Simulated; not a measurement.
# Pb2Pd4Gd4, a composed functional: a self-consistent calculation at fixed positions

Program: an electronic-structure code (development build), plane waves with its own PAW datasets. The cell is strained, with displaced atoms. It was generated, and needn't be a real material.

## Input

Lengths are in Å, energies in eV and positions fractional. Keys for the starting density, mixing and convergence are left out.

```yaml
crystal:
  lattice:
    - [7.86872, 0.0701, 0.022341]
    - [0.0701, 7.800462, 0.021351]
    - [0.01068, 0.010207, 3.774815]
  atoms:
    - { symbol: Pb, position: [0.977744, 0.998294, 0.006798] }
    - { symbol: Pb, position: [0.506355, 0.460702, 0.043242] }
    - { symbol: Pd, position: [0.347163, 0.885245, 0.028445] }
    - { symbol: Pd, position: [0.139306, 0.369469, 0.023303] }
    - { symbol: Pd, position: [0.632199, 0.14731, 0.042561] }
    - { symbol: Pd, position: [0.861334, 0.641423, 0.983282] }
    - { symbol: Gd, position: [0.201909, 0.665599, 0.519713] }
    - { symbol: Gd, position: [0.316967, 0.18667, 0.520498] }
    - { symbol: Gd, position: [0.858763, 0.355052, 0.482648] }
    - { symbol: Gd, position: [0.647767, 0.838182, 0.507418] }
kpoints:
  mp_grid: { grid: [3, 3, 5], shift: [0.0, 0.5, 0.0] }
magnetization:
  spin_polarized: false
scf:
  occupations: { method: fermi_dirac }
  lower_state_search: "off"
hamiltonian:
  pseudopotentials: { kind: paw }
  xc: { exchange: { slater: 0.72, b88: 0.28 }, correlation: pbe }
basis:
  ecutwfc: 420
```

## Result

- Free energy: -87190.6119 eV per cell, -8719.0612 eV per atom (its zero depends on the PAW datasets)
- Energy extrapolated to zero smearing: -87188.9060 eV per cell
- Valence electrons: 172
- k-points at the start of the run: 23
- Spin: not polarised

Electrons near each atom are the smooth valence density's integral over a sphere (radii in Å: Pb 1.40, Pd 1.40, Gd 1.40). The spheres may overlap, only waves up to 11 Å⁻¹ are summed, and the values aren't ionic charges.

| Atom | Electrons |
|---|---|
| Pb 1 | 12.03 |
| Pb 2 | 12.13 |
| Pd 3 | 17.30 |
| Pd 4 | 17.39 |
| Pd 5 | 17.31 |
| Pd 6 | 17.25 |
| Gd 7 | 15.87 |
| Gd 8 | 15.94 |
| Gd 9 | 15.89 |
| Gd 10 | 15.84 |

Long-wave Fourier components of the smooth valence density, as its integral over the cell times exp(-iG·r), in electrons:

| h k l | d, Å | Re | Im |
|---|---|---|---|
| 1 0 0 | 7.868 | -0.79 | -3.91 |
| 0 1 0 | 7.799 | -2.31 | -4.50 |
| 1 1 0 | 5.589 | -20.9 | 0.53 |
| 1 -1 0 | 5.490 | -17.6 | -0.12 |
| 2 0 0 | 3.934 | -17.5 | 3.64 |
| 0 2 0 | 3.900 | -12.1 | 8.84 |
| 0 0 1 | 3.775 | 22.0 | -7.09 |
| 2 1 0 | 3.538 | -4.61 | -7.36 |
| 1 2 0 | 3.519 | 7.40 | 1.26 |
| 2 -1 0 | 3.487 | 5.57 | 4.92 |
| 1 -2 0 | 3.470 | -1.18 | 4.17 |
| 1 0 1 | 3.411 | 3.50 | 7.48 |
| 0 1 1 | 3.405 | -2.38 | -3.41 |
| 1 0 -1 | 3.396 | 0.31 | -0.26 |

This state isn't known to be the ground state.
